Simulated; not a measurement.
# As4Ge2K3, HSE06: a self-consistent calculation at fixed positions

Program: an electronic-structure code (development build), plane waves with its own PAW datasets. The system is an isolated atom, molecule or cluster in a periodic box.

## Input

Lengths are in Å, energies in eV and positions fractional. Keys for the starting density, mixing and convergence are left out.

```yaml
crystal:
  lattice:
    - [13.981513, 0.0, 0.0]
    - [0.0, 13.981513, 0.0]
    - [0.0, 0.0, 13.981513]
  atoms:
    - { symbol: As, position: [0.5, 0.5, 0.5] }
    - { symbol: Ge, position: [0.59634702, 0.414387033, 0.384798162] }
    - { symbol: As, position: [0.69269404, 0.5, 0.269596324] }
    - { symbol: Ge, position: [0.59634702, 0.414387033, 0.615201838] }
    - { symbol: K, position: [0.263715949, 0.495004674, 0.5] }
    - { symbol: K, position: [0.263715949, 0.333769391, 0.730403676] }
    - { symbol: K, position: [0.263715949, 0.333769391, 0.269596324] }
    - { symbol: As, position: [0.69269404, 0.328774065, 0.5] }
    - { symbol: As, position: [0.5, 0.328774065, 0.269596324] }
kpoints:
  mp_grid: { grid: [1, 1, 1], shift: [0, 0, 0] }
magnetization:
  spin_polarized: false
scf:
  occupations: { method: fermi_dirac, width: 0.0266 }
hamiltonian:
  pseudopotentials: { kind: paw }
  xc: hse06
basis:
  ecutwfc: 420
```

## Result

- Free energy: -32629.6174 eV per cell, -3625.5130 eV per atom (its zero depends on the PAW datasets)
- Valence electrons: 115
- k-points at the start of the run: 1
- Spin: not polarised

Electrons near each atom are the smooth valence density's integral over a sphere (radii in Å: As 1.40, Ge 1.40, K 1.40). The spheres may overlap, only waves up to 11 Å⁻¹ are summed, and the values aren't ionic charges.

| Atom | Electrons |
|---|---|
| As 1 | 14.01 |
| Ge 2 | 13.10 |
| As 3 | 13.67 |
| Ge 4 | 12.79 |
| K 5 | 7.80 |
| K 6 | 7.77 |
| K 7 | 7.78 |
| As 8 | 13.94 |
| As 9 | 13.77 |

Long-wave Fourier components of the smooth valence density, as its integral over the cell times exp(-iG·r), in electrons:

| h k l | d, Å | Re | Im |
|---|---|---|---|
| 0 0 1 | 13.982 | -64.5 | -29.4 |
| 0 1 0 | 13.982 | -84.2 | -54.9 |
| 1 0 0 | 13.982 | -65.1 | 18.6 |
| 0 1 1 | 9.886 | 37.7 | 47.8 |
| 0 1 -1 | 9.886 | 63.1 | 5.67 |
| 1 0 1 | 9.886 | 52.8 | 3.21 |
| 1 0 -1 | 9.886 | 26.0 | -36.0 |
| 1 1 0 | 9.886 | 55.1 | 13.0 |
| 1 -1 0 | 9.886 | 43.7 | -46.6 |
| 1 1 1 | 8.072 | -48.6 | -17.4 |
| 1 1 -1 | 8.072 | -47.3 | 5.92 |
| 1 -1 1 | 8.072 | -42.8 | 11.2 |
| 1 -1 -1 | 8.072 | 8.19 | 34.4 |
| 0 0 2 | 6.991 | -2.96 | 6.46 |

This state isn't known to be the ground state.
